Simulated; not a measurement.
# Al8Lu3Ge8, r2SCAN: a self-consistent calculation at fixed positions

Program: an electronic-structure code (development build), plane waves with its own PAW datasets. The cell is a crystal's, with a point defect. It was generated, and needn't be a real material.

## Input

Lengths are in Å, energies in eV and positions fractional. Keys for the starting density, mixing and convergence are left out.

```yaml
crystal:
  lattice:
    - [4.27669, 0.000888, -6.800756]
    - [-4.27524, 7.402815, -5.5e-05]
    - [4.275244, -4.9e-05, 6.799847]
  atoms:
    - { symbol: Al, position: [0.325401, 0.332394, 0.972113] }
    - { symbol: Al, position: [0.33552, 0.835521, 0.986121] }
    - { symbol: Al, position: [0.844365, 0.325551, 0.485866] }
    - { symbol: Al, position: [0.874144, 0.840523, 0.507824] }
    - { symbol: Al, position: [0.173915, 0.165351, 0.513064] }
    - { symbol: Al, position: [0.192504, 0.672203, 0.543402] }
    - { symbol: Al, position: [0.661619, 0.16491, 0.012657] }
    - { symbol: Al, position: [0.643726, 0.652275, 0.017313] }
    - { symbol: Lu, position: [0.0136, 0.036179, 0.007934] }
    - { symbol: Lu, position: [0.489141, 0.000519, 0.520354] }
    - { symbol: Lu, position: [0.511791, 0.532286, 0.479677] }
    - { symbol: Ge, position: [0.047721, 0.34858, 0.293429] }
    - { symbol: Ge, position: [0.036937, 0.823096, 0.272555] }
    - { symbol: Ge, position: [0.538357, 0.333118, 0.800767] }
    - { symbol: Ge, position: [0.516952, 0.835635, 0.787446] }
    - { symbol: Ge, position: [0.453846, 0.174244, 0.221861] }
    - { symbol: Ge, position: [0.449105, 0.682586, 0.234386] }
    - { symbol: Ge, position: [0.960519, 0.156749, 0.69782] }
    - { symbol: Ge, position: [0.937328, 0.653965, 0.684082] }
kpoints:
  mp_grid: { grid: [3, 3, 3], shift: [0.5, 0.0, 0.5] }
magnetization:
  spin_polarized: false
scf:
  occupations: { method: cold, width: 0.0129 }
  lower_state_search: "off"
hamiltonian:
  pseudopotentials: { kind: paw }
  xc: r2scan
basis:
  ecutwfc: 500
```

## Result

- Free energy: -82981.3970 eV per cell, -4367.4419 eV per atom (its zero depends on the PAW datasets)
- Energy extrapolated to zero smearing: -82981.3968 eV per cell
- Valence electrons: 211
- k-points at the start of the run: 14
- Spin: not polarised

Electrons near each atom are the smooth valence density's integral over a sphere (radii in Å: Al 1.40, Lu 1.40, Ge 1.40). The spheres may overlap, only waves up to 11 Å⁻¹ are summed, and the values aren't ionic charges.

| Atom | Electrons |
|---|---|
| Al 1 | 2.00 |
| Al 2 | 1.95 |
| Al 3 | 2.02 |
| Al 4 | 2.09 |
| Al 5 | 2.03 |
| Al 6 | 2.21 |
| Al 7 | 2.03 |
| Al 8 | 1.93 |
| Lu 9 | 22.74 |
| Lu 10 | 22.77 |
| Lu 11 | 22.87 |
| Ge 12 | 13.10 |
| Ge 13 | 13.01 |
| Ge 14 | 13.16 |
| Ge 15 | 13.38 |
| Ge 16 | 13.12 |
| Ge 17 | 13.11 |
| Ge 18 | 13.25 |
| Ge 19 | 13.15 |

Long-wave Fourier components of the smooth valence density, as its integral over the cell times exp(-iG·r), in electrons:

| h k l | d, Å | Re | Im |
|---|---|---|---|
| 0 1 0 | 7.403 | 21.9 | 0.35 |
| 1 0 -1 | 6.800 | 58.7 | -0.61 |
| 1 0 0 | 6.505 | -23.1 | -4.59 |
| 1 -1 0 | 6.504 | 19.8 | 3.28 |
| 0 0 1 | 6.504 | -26.3 | -2.26 |
| 0 1 -1 | 6.503 | 20.9 | -16.9 |
| 1 1 -1 | 5.008 | 20.2 | 6.77 |
| 1 -1 -1 | 5.008 | 20.1 | 4.40 |
| 1 -1 1 | 4.276 | 20.6 | -4.97 |
| 1 1 0 | 4.079 | 16.6 | -13.7 |
| 0 1 1 | 4.078 | 22.2 | -4.48 |
| 0 2 -1 | 4.078 | -20.3 | 0.65 |
| 1 -2 0 | 4.078 | -17.4 | 4.78 |
| 2 0 -1 | 3.867 | -16.5 | -5.12 |

This state isn't known to be the ground state.
